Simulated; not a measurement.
# P2, r2SCAN: a self-consistent calculation at fixed positions

Program: an electronic-structure code (development build), plane waves with its own PAW datasets. The system is an isolated atom, molecule or cluster in a periodic box.

## Input

Lengths are in Å, energies in eV and positions fractional. Keys for the starting density, mixing and convergence are left out.

```yaml
crystal:
  lattice:
    - [10.921661, 0.0, 0.0]
    - [0.0, 10.183627, 0.0]
    - [0.0, 0.0, 14.576655]
  atoms:
    - { symbol: P, position: [0.186361, 0.637824, 0.140609] }
    - { symbol: P, position: [0.233659, 0.612736, 0.321409] }
kpoints:
  mp_grid: { grid: [1, 1, 1], shift: [0.0, 0.0, 0.0] }
magnetization:
  spin_polarized: false
scf:
  occupations: { method: fermi_dirac, width: 0.1333 }
  lower_state_search: "off"
hamiltonian:
  pseudopotentials: { kind: paw }
  xc: r2scan
basis:
  ecutwfc: 500
```

## Result

- Free energy: -1512.2296 eV per cell, -756.1148 eV per atom (its zero depends on the PAW datasets)
- Energy extrapolated to zero smearing: -1512.2056 eV per cell
- Valence electrons: 10
- k-points at the start of the run: 1
- Spin: not polarised

Electrons near each atom are the smooth valence density's integral over a sphere (radii in Å: P 1.39). The spheres may overlap, only waves up to 11 Å⁻¹ are summed, and the values aren't ionic charges.

| Atom | Electrons |
|---|---|
| P 1 | 3.72 |
| P 2 | 3.72 |

Long-wave Fourier components of the smooth valence density, as its integral over the cell times exp(-iG·r), in electrons:

| h k l | d, Å | Re | Im |
|---|---|---|---|
| 0 0 1 | 14.577 | 0.96 | -8.03 |
| 1 0 0 | 10.922 | 2.25 | -8.78 |
| 0 1 0 | 10.184 | -6.36 | 6.38 |
| 1 0 1 | 8.740 | -6.21 | -2.41 |
| 1 0 -1 | 8.740 | 7.93 | 1.05 |
| 0 1 1 | 8.348 | 4.73 | 6.00 |
| 0 1 -1 | 8.348 | -5.47 | -4.28 |
| 1 1 0 | 7.448 | 4.22 | 7.11 |
| 1 -1 0 | 7.448 | -6.97 | 4.10 |
| 0 0 2 | 7.288 | -3.55 | -0.86 |
| 1 1 1 | 6.633 | 5.85 | -2.59 |
| 1 1 -1 | 6.633 | -5.53 | 4.25 |
| 1 -1 1 | 6.633 | 2.25 | 5.15 |
| 1 -1 -1 | 6.633 | -4.53 | -5.93 |

This state isn't known to be the ground state.
